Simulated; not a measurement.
# B3NiSr, PBE: a self-consistent calculation at fixed positions

Program: an electronic-structure code (development build), plane waves with its own PAW datasets. The cell is disordered. It was generated, and needn't be a real material.

## Input

Lengths are in Å, energies in eV and positions fractional. Keys for the starting density, mixing and convergence are left out.

```yaml
crystal:
  lattice:
    - [4.035023, -0.070566, -0.068571]
    - [0.198995, 3.858278, 0.441548]
    - [0.479549, -0.138168, 4.446683]
  atoms:
    - { symbol: B, position: [0.15028, 0.211187, 0.427989] }
    - { symbol: B, position: [0.008522, 0.773823, 0.125327] }
    - { symbol: B, position: [0.526289, 0.630653, 0.446185] }
    - { symbol: Ni, position: [0.006445, 0.696327, 0.622389] }
    - { symbol: Sr, position: [0.516346, 0.151871, 0.900769] }
kpoints:
  mp_grid: { grid: [5, 5, 4], shift: [0.5, 0.5, 0.5] }
magnetization:
  spin_polarized: false
scf:
  occupations: { method: fermi_dirac }
  lower_state_search: "off"
hamiltonian:
  pseudopotentials: { kind: paw }
  xc: pbe
basis:
  ecutwfc: 420
```

## Result

- Free energy: -9847.4803 eV per cell, -1969.4961 eV per atom (its zero depends on the PAW datasets)
- Energy extrapolated to zero smearing: -9847.4354 eV per cell
- Valence electrons: 37
- k-points at the start of the run: 50
- Spin: not polarised

Electrons near each atom are the smooth valence density's integral over a sphere (radii in Å: B 1.15, Ni 1.38, Sr 1.40). The spheres may overlap, only waves up to 11 Å⁻¹ are summed, and the values aren't ionic charges.

| Atom | Electrons |
|---|---|
| B 1 | 2.42 |
| B 2 | 2.39 |
| B 3 | 2.41 |
| Ni 4 | 17.91 |
| Sr 5 | 8.28 |

Long-wave Fourier components of the smooth valence density, as its integral over the cell times exp(-iG·r), in electrons:

| h k l | d, Å | Re | Im |
|---|---|---|---|
| 0 0 1 | 4.440 | -8.11 | 11.9 |
| 1 0 0 | 4.018 | 10.1 | -1.28 |
| 0 1 0 | 3.873 | -1.97 | 10.6 |
| 1 0 1 | 3.120 | -12.6 | 7.45 |
| 0 1 1 | 3.050 | 0.14 | -12.8 |
| 1 0 -1 | 2.856 | -11.4 | -4.55 |
| 1 1 0 | 2.823 | -5.83 | 15.6 |
| 0 1 -1 | 2.803 | 11.8 | -9.09 |
| 1 -1 0 | 2.755 | -5.44 | -15.3 |
| 1 1 1 | 2.528 | -8.67 | -7.53 |
| 1 -1 -1 | 2.341 | -8.43 | 9.47 |
| 1 -1 1 | 2.341 | 9.02 | -0.09 |
| 1 1 -1 | 2.258 | 10.4 | -1.15 |
| 0 0 2 | 2.220 | 2.27 | -8.36 |

This state isn't known to be the ground state.
